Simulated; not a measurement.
# Gd3InN, HSE06: a self-consistent calculation at fixed positions

Program: an electronic-structure code (development build), plane waves with its own PAW datasets. The cell is a known structure type with other elements put in, then strained and with its atoms displaced. It was generated, and needn't be a real material.

## Input

Lengths are in Å, energies in eV and positions fractional. Keys for the starting density, mixing and convergence are left out.

```yaml
crystal:
  lattice:
    - [4.618968, -0.047327, -0.030052]
    - [-0.047327, 4.892308, -0.064171]
    - [-0.030052, -0.064171, 4.847164]
  atoms:
    - { symbol: Gd, position: [0.502021, 0.497504, 0.015287], spin: 7.0 }
    - { symbol: Gd, position: [0.010614, 0.510543, 0.502087], spin: 7.0 }
    - { symbol: Gd, position: [0.505365, 0.00346, 0.507223], spin: 7.0 }
    - { symbol: In, position: [0.993965, 0.994377, 0.009414] }
    - { symbol: "N", position: [0.512798, 0.50659, 0.495509] }
kpoints:
  mp_grid: { grid: [4, 4, 4], shift: [0, 0, 0] }
magnetization:
  spin_polarized: true
scf:
  occupations: { method: methfessel_paxton, width: 0.2091 }
hamiltonian:
  pseudopotentials: { kind: paw }
  xc: hse06
basis:
  ecutwfc: 420
```

## Result

- Free energy: -33995.0054 eV per cell, -6799.0011 eV per atom (its zero depends on the PAW datasets)
- Energy extrapolated to zero smearing: -33995.0034 eV per cell
- Valence electrons: 72
- k-points at the start of the run: 36
- Spin: collinear
- Total spin moment of the cell: about 21.8 μB

Electrons near each atom are the smooth valence density's integral over a sphere (radii in Å: Gd 1.40, In 1.40, N 1.02). The spheres may overlap, only waves up to 11 Å⁻¹ are summed, and the values aren't ionic charges. The spin moments are the program's own, from other spheres that don't overlap.

| Atom | Electrons | Spin moment, μB |
|---|---|---|
| Gd 1 | 15.79 | 6.97 |
| Gd 2 | 15.87 | 6.95 |
| Gd 3 | 15.77 | 7.01 |
| In 4 | 11.60 | -0.12 |
| N 5 | 4.96 | -0.16 |

Long-wave Fourier components of the smooth valence density, as its integral over the cell times exp(-iG·r), in electrons:

| h k l | d, Å | Re | Im |
|---|---|---|---|
| 0 1 0 | 4.890 | -8.09 | 0.97 |
| 0 0 1 | 4.846 | -8.16 | -1.28 |
| 1 0 0 | 4.618 | -7.95 | 0.46 |
| 0 1 -1 | 3.489 | 0.89 | -1.66 |
| 0 1 1 | 3.397 | 0.87 | 0.54 |
| 1 -1 0 | 3.392 | 0.80 | -0.31 |
| 1 0 -1 | 3.365 | 0.78 | 0.18 |
| 1 1 0 | 3.324 | 0.85 | 2.29 |
| 1 0 1 | 3.321 | 0.83 | 0.87 |
| 1 -1 1 | 2.790 | 32.8 | -2.26 |
| 1 1 -1 | 2.777 | 32.6 | 1.13 |
| 1 -1 -1 | 2.767 | 32.6 | 1.75 |
| 1 1 1 | 2.707 | 31.7 | -2.80 |
| 0 2 0 | 2.445 | 34.4 | -1.03 |

This state isn't known to be the ground state.
